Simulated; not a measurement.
# Co2, PBE with spin-orbit coupling: a self-consistent calculation at fixed positions

Program: an electronic-structure code (development build), plane waves with its own PAW datasets. The cell is a known structure type with other elements put in, at an estimated volume. It was generated, and needn't be a real material.

## Input

Lengths are in Å, energies in eV and positions fractional. Keys for the starting density, mixing and convergence are left out.

```yaml
crystal:
  lattice:
    - [0.0, 1.763635, 1.763635]
    - [3.52727, 0.0, 3.52727]
    - [1.763635, 1.763635, 0.0]
  atoms:
    - { symbol: Co, position: [0.0, 0.0, 0.0], spin: 2.99, spin_axis: [0.99906, 0.03658, -0.02326] }
    - { symbol: Co, position: [0.0, 0.5, 0.0], spin: 2.99, spin_axis: [0.46357, 0.85115, -0.24627] }
kpoints:
  mp_grid: { grid: [9, 5, 9], shift: [0.0, 0.5, 0.0] }
magnetization:
  noncollinear: true
  spin_orbit: true
scf:
  occupations: { method: fermi_dirac }
hamiltonian:
  pseudopotentials: { kind: paw_fr }
  xc: pbe
basis:
  ecutwfc: 420
```

## Result

The moments were held by a constraint that the input above leaves out: spin_locking {"lock_directions": true}.

- Free energy: -10252.6869 eV per cell, -5126.3434 eV per atom (its zero depends on the PAW datasets)
- Energy extrapolated to zero smearing: -10252.6429 eV per cell
- Valence electrons: 34
- k-points at the start of the run: 203
- Spin: spinor wavefunctions
- Total spin moment of the cell: about (2.3, 1.4, -0.4) μB

Electrons near each atom are the smooth valence density's integral over a sphere (radii in Å: Co 1.39). The spheres may overlap, only waves up to 11 Å⁻¹ are summed, and the values aren't ionic charges. The spin moments are the program's own, under a smooth weight round each atom that overlaps its neighbours', so an atom can show some of a neighbour's spin and they needn't add up to the total.

| Atom | Electrons | Spin moment (x, y, z), μB |
|---|---|---|
| Co 1 | 17.06 | 1.58, 0.07, -0.04 |
| Co 2 | 17.06 | 0.74, 1.34, -0.39 |

Long-wave Fourier components of the smooth valence density, as its integral over the cell times exp(-iG·r), in electrons:

| h k l | d, Å | Re | Im |
|---|---|---|---|
| 0 0 1 | 2.037 | 19.3 | 0.00 |
| 0 2 0 | 2.037 | 19.3 | 0.00 |
| 1 0 0 | 2.037 | 19.3 | 0.00 |
| 1 2 1 | 2.037 | 19.3 | 0.00 |
| 0 2 1 | 1.764 | 16.9 | 0.00 |
| 1 0 1 | 1.764 | 16.9 | 0.00 |
| 1 2 0 | 1.764 | 16.9 | 0.00 |
| 0 2 -1 | 1.247 | 10.9 | 0.00 |
| 1 0 -1 | 1.247 | 10.9 | 0.00 |
| 1 2 2 | 1.247 | 10.9 | 0.00 |
| 1 4 1 | 1.247 | 10.9 | 0.00 |
| 1 -2 0 | 1.247 | 10.9 | 0.00 |
| 2 2 1 | 1.247 | 10.9 | 0.00 |
| 0 2 2 | 1.063 | 8.00 | 0.00 |
